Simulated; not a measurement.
# Se2Mo2, PBE: a self-consistent calculation at fixed positions

Program: an electronic-structure code (development build), plane waves with its own PAW datasets. The system is an isolated atom, molecule or cluster in a periodic box.

## Input

Lengths are in Å, energies in eV and positions fractional. Keys for the starting density, mixing and convergence are left out.

```yaml
crystal:
  lattice:
    - [16.855614, 0.0, 0.0]
    - [0.0, 14.367946, 0.0]
    - [0.0, 0.0, 12.636783]
  atoms:
    - { symbol: Se, position: [0.500255185, 0.417017185, 0.503634235] }
    - { symbol: Mo, position: [0.500886088, 0.582982815, 0.477459261], spin: 2 }
    - { symbol: Mo, position: [0.355470919, 0.422673631, 0.525853979], spin: 2 }
    - { symbol: Se, position: [0.644529081, 0.569131418, 0.474146021] }
kpoints:
  mp_grid: { grid: [1, 1, 1], shift: [0.0, 0.0, 0.0] }
magnetization:
  spin_polarized: true
scf:
  occupations: { method: fermi_dirac }
hamiltonian:
  pseudopotentials: { kind: paw }
  xc: pbe
basis:
  ecutwfc: 420
```

## Result

- Free energy: -20841.5317 eV per cell, -5210.3829 eV per atom (its zero depends on the PAW datasets)
- Energy extrapolated to zero smearing: -20841.4858 eV per cell
- Valence electrons: 60
- k-points at the start of the run: 1
- Spin: collinear
- Total spin moment of the cell: about 2.0 μB

Electrons near each atom are the smooth valence density's integral over a sphere (radii in Å: Se 1.40, Mo 1.40). The spheres may overlap, only waves up to 11 Å⁻¹ are summed, and the values aren't ionic charges. The spin moments are the program's own, from other spheres that don't overlap.

| Atom | Electrons | Spin moment, μB |
|---|---|---|
| Se 1 | 15.08 | -0.02 |
| Mo 2 | 12.40 | -1.83 |
| Mo 3 | 12.33 | 2.81 |
| Se 4 | 14.84 | 0.15 |

Long-wave Fourier components of the smooth valence density, as its integral over the cell times exp(-iG·r), in electrons:

| h k l | d, Å | Re | Im |
|---|---|---|---|
| 1 0 0 | 16.856 | -47.6 | 2.09 |
| 0 1 0 | 14.368 | -51.6 | -0.81 |
| 0 0 1 | 12.637 | -57.5 | -1.93 |
| 1 1 0 | 10.934 | 30.8 | -1.10 |
| 1 -1 0 | 10.934 | 50.9 | -3.14 |
| 1 0 1 | 10.111 | 49.3 | -0.40 |
| 1 0 -1 | 10.111 | 42.1 | -3.84 |
| 0 1 1 | 9.489 | 52.6 | 2.56 |
| 0 1 -1 | 9.489 | 46.4 | -0.83 |
| 2 0 0 | 8.428 | 21.2 | -2.69 |
| 1 1 1 | 8.269 | -35.1 | -0.34 |
| 1 1 -1 | 8.269 | -24.2 | 2.44 |
| 1 -1 1 | 8.269 | -49.7 | 1.63 |
| 1 -1 -1 | 8.269 | -47.9 | 4.82 |

This state isn't known to be the ground state.
